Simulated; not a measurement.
# Se8As4Cu2K2, r2SCAN +U: a self-consistent calculation at fixed positions

Program: an electronic-structure code (development build), plane waves with its own PAW datasets. The cell is a known structure type with other elements put in, at an estimated volume. It was generated, and needn't be a real material.

## Input

Lengths are in Å, energies in eV and positions fractional. Keys for the starting density, mixing and convergence are left out.

```yaml
crystal:
  lattice:
    - [4.01002, 0.0, 0.0]
    - [2.00501, -6.779286, 0.0]
    - [0.0, 0.0, -13.955652]
  atoms:
    - { symbol: Se, position: [0.4365, 0.127, 0.75] }
    - { symbol: Se, position: [0.5635, 0.873, 0.25] }
    - { symbol: Se, position: [0.0, 0.0, 0.0] }
    - { symbol: Se, position: [0.0, 0.0, 0.5] }
    - { symbol: Se, position: [0.734, 0.532, 0.8887] }
    - { symbol: Se, position: [0.266, 0.468, 0.3887] }
    - { symbol: Se, position: [0.266, 0.468, 0.1113] }
    - { symbol: Se, position: [0.734, 0.532, 0.6113] }
    - { symbol: As, position: [0.63424, 0.73152, 0.06436] }
    - { symbol: As, position: [0.36576, 0.26848, 0.56436] }
    - { symbol: As, position: [0.36576, 0.26848, 0.93564] }
    - { symbol: As, position: [0.63424, 0.73152, 0.43564] }
    - { symbol: Cu, position: [0.8397, 0.3206, 0.75] }
    - { symbol: Cu, position: [0.1603, 0.6794, 0.25] }
    - { symbol: K, position: [0.1129, 0.7742, 0.75] }
    - { symbol: K, position: [0.8871, 0.2258, 0.25] }
kpoints:
  mp_grid: { grid: [5, 3, 2], shift: [0.0, 0.5, 0.0] }
magnetization:
  spin_polarized: false
scf:
  occupations: { method: fermi_dirac }
  lower_state_search: "off"
hamiltonian:
  pseudopotentials: { kind: paw }
  xc: r2scan
  hubbard:
    projectors: all-electron-ortho-atomic
    sites: [{ species: Cu, l: d, u_eff: 2.95 }]
basis:
  ecutwfc: 500
```

## Result

- Free energy: -79634.9503 eV per cell, -4977.1844 eV per atom (its zero depends on the PAW datasets)
- Energy extrapolated to zero smearing: -79634.9300 eV per cell
- Valence electrons: 244
- k-points at the start of the run: 16
- Spin: not polarised

Electrons near each atom are the smooth valence density's integral over a sphere (radii in Å: Se 1.40, As 1.40, Cu 1.40, K 1.40). The spheres may overlap, only waves up to 11 Å⁻¹ are summed, and the values aren't ionic charges.

| Atom | Electrons |
|---|---|
| Se 1 | 15.09 |
| Se 2 | 15.09 |
| Se 3 | 14.85 |
| Se 4 | 14.85 |
| Se 5 | 15.00 |
| Se 6 | 15.00 |
| Se 7 | 15.00 |
| Se 8 | 15.00 |
| As 9 | 13.57 |
| As 10 | 13.57 |
| As 11 | 13.57 |
| As 12 | 13.57 |
| Cu 13 | 18.70 |
| Cu 14 | 18.70 |
| K 15 | 7.90 |
| K 16 | 7.90 |

Eigenvalues of the Hubbard occupation matrices (for one spin):

- Cu 13 3d: 0.97 0.97 0.98 0.99 1.00
- Cu 14 3d: 0.97 0.97 0.98 0.99 1.00

Long-wave Fourier components of the smooth valence density, as its integral over the cell times exp(-iG·r), in electrons:

| h k l | d, Å | Re | Im |
|---|---|---|---|
| 0 0 2 | 6.978 | -3.77 | 0.00 |
| 0 1 0 | 6.779 | -26.8 | 0.00 |
| 0 1 1 | 6.098 | 51.0 | 0.00 |
| 0 1 -1 | 6.098 | -51.0 | 0.00 |
| 0 1 2 | 4.862 | 7.57 | 0.00 |
| 0 1 -2 | 4.862 | 7.57 | 0.00 |
| 1 0 0 | 3.845 | -6.84 | 0.00 |
| 1 1 0 | 3.845 | -6.84 | 0.00 |
| 0 1 3 | 3.836 | -1.32 | 0.00 |
| 0 1 -3 | 3.836 | 1.32 | 0.00 |
| 1 0 1 | 3.707 | -27.8 | 0.00 |
| 1 0 -1 | 3.707 | 27.8 | 0.00 |
| 1 1 1 | 3.707 | 27.8 | 0.00 |
| 1 1 -1 | 3.707 | -27.8 | 0.00 |

This state isn't known to be the ground state.
